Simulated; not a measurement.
# O8Pr4C, r2SCAN: a self-consistent calculation at fixed positions

Program: an electronic-structure code (development build), plane waves with its own PAW datasets. The cell is a crystal's, with a point defect. It was generated, and needn't be a real material.

## Input

Lengths are in Å, energies in eV and positions fractional. Keys for the starting density, mixing and convergence are left out.

```yaml
crystal:
  lattice:
    - [-5.416187, 2.623407, 2.741759]
    - [2.667897, -2.709369, 5.489086]
    - [2.771104, 2.770478, -0.021049]
  atoms:
    - { symbol: O, position: [0.122797, 0.181087, 0.563828] }
    - { symbol: O, position: [0.115311, 0.677175, 0.060468] }
    - { symbol: O, position: [0.62924, 0.941635, 0.817959] }
    - { symbol: O, position: [0.623769, 0.44107, 0.299578] }
    - { symbol: O, position: [0.375571, 0.557235, 0.700085] }
    - { symbol: O, position: [0.362804, 0.060847, 0.167735] }
    - { symbol: O, position: [0.881333, 0.309874, 0.942541] }
    - { symbol: O, position: [0.867974, 0.816716, 0.44771] }
    - { symbol: Pr, position: [0.982269, 0.000513, 0.982642] }
    - { symbol: Pr, position: [0.003761, 0.495941, 0.503183] }
    - { symbol: Pr, position: [0.495893, 0.74899, 0.266797] }
    - { symbol: Pr, position: [0.498527, 0.249672, 0.730992] }
    - { symbol: C, position: [0.723209, 0.116704, 0.410867] }
kpoints:
  mp_grid: { grid: [3, 3, 5], shift: [0.5, 0.0, 0.0] }
magnetization:
  spin_polarized: false
scf:
  occupations: { method: fermi_dirac }
  lower_state_search: standard
hamiltonian:
  pseudopotentials: { kind: paw }
  xc: r2scan
basis:
  ecutwfc: 500
```

## Result

- Free energy: -32604.8002 eV per cell, -2508.0616 eV per atom (its zero depends on the PAW datasets)
- Energy extrapolated to zero smearing: -32604.4497 eV per cell
- Valence electrons: 104
- k-points at the start of the run: 23
- Spin: not polarised

Electrons near each atom are the smooth valence density's integral over a sphere (radii in Å: O 0.95, Pr 1.40, C 1.06). The spheres may overlap, only waves up to 11 Å⁻¹ are summed, and the values aren't ionic charges.

| Atom | Electrons |
|---|---|
| O 1 | 5.68 |
| O 2 | 5.69 |
| O 3 | 5.71 |
| O 4 | 5.68 |
| O 5 | 5.71 |
| O 6 | 5.66 |
| O 7 | 5.69 |
| O 8 | 5.69 |
| Pr 9 | 10.55 |
| Pr 10 | 10.45 |
| Pr 11 | 10.46 |
| Pr 12 | 10.50 |
| C 13 | 3.25 |

Long-wave Fourier components of the smooth valence density, as its integral over the cell times exp(-iG·r), in electrons:

| h k l | d, Å | Re | Im |
|---|---|---|---|
| 0 1 0 | 6.594 | 2.63 | -2.98 |
| 1 0 0 | 6.228 | 0.04 | 4.06 |
| 1 -1 0 | 4.932 | -1.67 | 3.84 |
| 1 1 0 | 4.209 | 1.42 | 3.33 |
| 1 0 -1 | 3.745 | 0.05 | -2.97 |
| 0 0 1 | 3.731 | -2.53 | -0.08 |
| 0 1 -1 | 3.329 | -1.10 | 1.06 |
| 1 -1 -1 | 3.311 | 0.39 | -2.96 |
| 0 2 0 | 3.297 | 1.64 | -2.99 |
| 1 1 -1 | 3.204 | 22.5 | -0.75 |
| 0 1 1 | 3.172 | 20.9 | 1.25 |
| 1 -2 0 | 3.124 | 21.4 | 0.22 |
| 2 0 0 | 3.114 | 20.8 | 0.60 |
| 2 -1 0 | 3.004 | -2.50 | 0.07 |

This state isn't known to be the ground state.
